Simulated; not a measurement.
# Ge2Ru2Yb, PBE: a self-consistent calculation at fixed positions

Program: an electronic-structure code (development build), plane waves with its own PAW datasets. The cell is strained, with displaced atoms. It was generated, and needn't be a real material.

## Input

Lengths are in Å, energies in eV and positions fractional. Keys for the starting density, mixing and convergence are left out.

```yaml
crystal:
  lattice:
    - [0.055512, 4.177918, -0.058242]
    - [4.272279, 0.055512, 0.051622]
    - [2.10394, 2.184359, -4.885536]
  atoms:
    - { symbol: Ge, position: [0.361588, 0.395896, 0.24191] }
    - { symbol: Ge, position: [0.615196, 0.642718, 0.76905] }
    - { symbol: Ru, position: [0.762858, 0.25571, 0.49501] }
    - { symbol: Ru, position: [0.251815, 0.736908, 0.489734] }
    - { symbol: Yb, position: [0.983865, 0.019304, 0.002969] }
kpoints:
  mp_grid: { grid: [5, 5, 4], shift: [0.5, 0.0, 0.5] }
magnetization:
  spin_polarized: false
scf:
  occupations: { method: fermi_dirac }
  lower_state_search: "off"
hamiltonian:
  pseudopotentials: { kind: paw }
  xc: pbe
basis:
  ecutwfc: 420
```

## Result

- Free energy: -34144.4075 eV per cell, -6828.8815 eV per atom (its zero depends on the PAW datasets)
- Energy extrapolated to zero smearing: -34144.3036 eV per cell
- Valence electrons: 84
- k-points at the start of the run: 50
- Spin: not polarised

Electrons near each atom are the smooth valence density's integral over a sphere (radii in Å: Ge 1.40, Ru 1.40, Yb 1.40). The spheres may overlap, only waves up to 11 Å⁻¹ are summed, and the values aren't ionic charges.

| Atom | Electrons |
|---|---|
| Ge 1 | 13.66 |
| Ge 2 | 13.43 |
| Ru 3 | 15.33 |
| Ru 4 | 15.33 |
| Yb 5 | 22.04 |

Long-wave Fourier components of the smooth valence density, as its integral over the cell times exp(-iG·r), in electrons:

| h k l | d, Å | Re | Im |
|---|---|---|---|
| 0 0 1 | 4.880 | -3.94 | -1.72 |
| 0 1 0 | 3.948 | 1.59 | -0.41 |
| 1 0 1 | 3.879 | 0.45 | 0.90 |
| 0 1 1 | 3.877 | 3.82 | 0.09 |
| 1 0 0 | 3.800 | 4.06 | 0.73 |
| 1 1 1 | 3.026 | 16.4 | -2.74 |
| 1 -1 0 | 2.946 | 15.7 | 8.66 |
| 0 1 -1 | 2.619 | 27.0 | -2.55 |
| 1 0 2 | 2.602 | 26.1 | 1.06 |
| 1 1 2 | 2.575 | 34.1 | 0.01 |
| 1 1 0 | 2.569 | 31.2 | -0.66 |
| 1 -1 1 | 2.565 | 32.8 | 2.92 |
| 0 1 2 | 2.557 | 23.1 | -4.45 |
| 1 0 -1 | 2.532 | 25.5 | 3.00 |

This state isn't known to be the ground state.
